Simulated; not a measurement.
# Pd2Zn2, a composed functional: a self-consistent calculation at fixed positions

Program: an electronic-structure code (development build), plane waves with its own PAW datasets. The cell is a known structure type with other elements put in, at an estimated volume. It was generated, and needn't be a real material.

## Input

Lengths are in Å, energies in eV and positions fractional. Keys for the starting density, mixing and convergence are left out.

```yaml
crystal:
  lattice:
    - [1.96015908, 3.39509269, 0.0]
    - [-1.96015908, 3.39509269, 0.0]
    - [0.0, 0.0, 6.31997086]
  atoms:
    - { symbol: Pd, position: [0.3333, 0.3334, 0.382] }
    - { symbol: Pd, position: [0.6666, 0.6667, 0.882] }
    - { symbol: Zn, position: [0.3333, 0.3334, 0.0] }
    - { symbol: Zn, position: [0.6666, 0.6667, 0.5] }
kpoints:
  mp_grid: { grid: [5, 5, 3], shift: [0.0, 0.0, 0.5] }
magnetization:
  spin_polarized: false
scf:
  occupations: { method: gaussian, width: 0.0626 }
  lower_state_search: "off"
hamiltonian:
  pseudopotentials: { kind: paw }
  xc: { exchange: r2scan, correlation: pbe }
basis:
  ecutwfc: 500
```

## Result

- Free energy: -20619.2080 eV per cell, -5154.8020 eV per atom (its zero depends on the PAW datasets)
- Energy extrapolated to zero smearing: -20619.2080 eV per cell
- Valence electrons: 60
- k-points at the start of the run: 18
- Spin: not polarised

Electrons near each atom are the smooth valence density's integral over a sphere (radii in Å: Pd 1.40, Zn 1.40). The spheres may overlap, only waves up to 11 Å⁻¹ are summed, and the values aren't ionic charges.

| Atom | Electrons |
|---|---|
| Pd 1 | 17.35 |
| Pd 2 | 17.35 |
| Zn 3 | 11.47 |
| Zn 4 | 11.47 |

Long-wave Fourier components of the smooth valence density, as its integral over the cell times exp(-iG·r), in electrons:

| h k l | d, Å | Re | Im |
|---|---|---|---|
| 0 1 0 | 3.395 | -21.7 | 0.01 |
| 1 0 0 | 3.395 | -21.7 | -0.01 |
| 1 1 0 | 3.395 | -21.7 | 0.00 |
| 0 0 2 | 3.160 | 19.4 | 24.2 |
| 0 1 1 | 2.991 | -13.6 | 0.33 |
| 0 1 -1 | 2.991 | 13.6 | 0.32 |
| 1 0 1 | 2.991 | -13.6 | 0.32 |
| 1 0 -1 | 2.991 | 13.6 | 0.33 |
| 1 1 1 | 2.991 | 13.6 | -0.33 |
| 1 1 -1 | 2.991 | -13.6 | -0.33 |
| 0 1 2 | 2.313 | -7.96 | -9.06 |
| 0 1 -2 | 2.313 | -7.95 | 9.07 |
| 1 0 2 | 2.313 | -7.95 | -9.07 |
| 1 0 -2 | 2.313 | -7.96 | 9.06 |

This state isn't known to be the ground state.
